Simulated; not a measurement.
# BaB2O5Cu, a composed functional: a self-consistent calculation at fixed positions

Program: an electronic-structure code (development build), plane waves with its own PAW datasets. The cell is strained, with displaced atoms. It was generated, and needn't be a real material.

## Input

Lengths are in Å, energies in eV and positions fractional. Keys for the starting density, mixing and convergence are left out.

```yaml
crystal:
  lattice:
    - [3.101596, 4.460131, 0.087451]
    - [3.324022, -4.617516, 0.063913]
    - [0.328687, -0.020448, -4.062485]
  atoms:
    - { symbol: Ba, position: [0.026993, 0.00447, 0.993205] }
    - { symbol: B, position: [0.499123, 0.877579, 0.582548] }
    - { symbol: B, position: [0.118022, 0.516022, 0.391491] }
    - { symbol: O, position: [0.228044, 0.74781, 0.529647] }
    - { symbol: O, position: [0.521586, 0.05353, 0.767141] }
    - { symbol: O, position: [0.925416, 0.436735, 0.248422] }
    - { symbol: O, position: [0.640989, 0.767319, 0.56628] }
    - { symbol: O, position: [0.226612, 0.318689, 0.494476] }
    - { symbol: Cu, position: [0.588661, 0.41941, 0.479639] }
kpoints:
  mp_grid: { grid: [4, 4, 5], shift: [0.5, 0.0, 0.0] }
magnetization:
  spin_polarized: false
scf:
  occupations: { method: fermi_dirac, width: 0.0412 }
  lower_state_search: "off"
hamiltonian:
  pseudopotentials: { kind: paw }
  xc:
    exchange: { pbe: { weight: 1.0, kappa: 1.264, mu: 0.1774 } }
    correlation: lyp
basis:
  ecutwfc: 420
```

## Result

- Free energy: -15660.2364 eV per cell, -1740.0263 eV per atom (its zero depends on the PAW datasets)
- Energy extrapolated to zero smearing: -15660.2191 eV per cell
- Valence electrons: 65
- k-points at the start of the run: 40
- Spin: not polarised

Electrons near each atom are the smooth valence density's integral over a sphere (radii in Å: Ba 1.40, B 1.15, O 0.95, Cu 1.40). The spheres may overlap, only waves up to 11 Å⁻¹ are summed, and the values aren't ionic charges.

| Atom | Electrons |
|---|---|
| Ba 1 | 7.37 |
| B 2 | 6.99 |
| B 3 | 5.94 |
| O 4 | 6.02 |
| O 5 | 5.95 |
| O 6 | 6.06 |
| O 7 | 6.11 |
| O 8 | 5.81 |
| Cu 9 | 18.82 |

Long-wave Fourier components of the smooth valence density, as the integral over the cell of the density times exp(-iG·r), in electrons:

| h k l | d, Å | Re | Im |
|---|---|---|---|
| 0 1 0 | 5.359 | -10.4 | -4.81 |
| 1 0 0 | 5.120 | -11.0 | 3.08 |
| 1 -1 0 | 4.535 | 3.30 | -8.24 |
| 0 0 1 | 4.069 | -28.0 | 0.90 |
| 0 1 1 | 3.324 | 14.8 | 13.7 |
| 1 0 1 | 3.252 | 19.0 | -11.4 |
| 1 1 0 | 3.206 | 5.73 | -3.43 |
| 0 1 -1 | 3.163 | 23.3 | -10.9 |
| 1 0 -1 | 3.123 | 16.2 | 7.70 |
| 1 -1 -1 | 3.039 | -2.76 | 5.93 |
| 1 -1 1 | 3.018 | -7.10 | 5.56 |
| 1 -2 0 | 2.787 | 3.46 | 14.5 |
| 2 -1 0 | 2.685 | 1.81 | 12.5 |
| 0 2 0 | 2.679 | 6.16 | 16.7 |

This state isn't known to be the ground state.
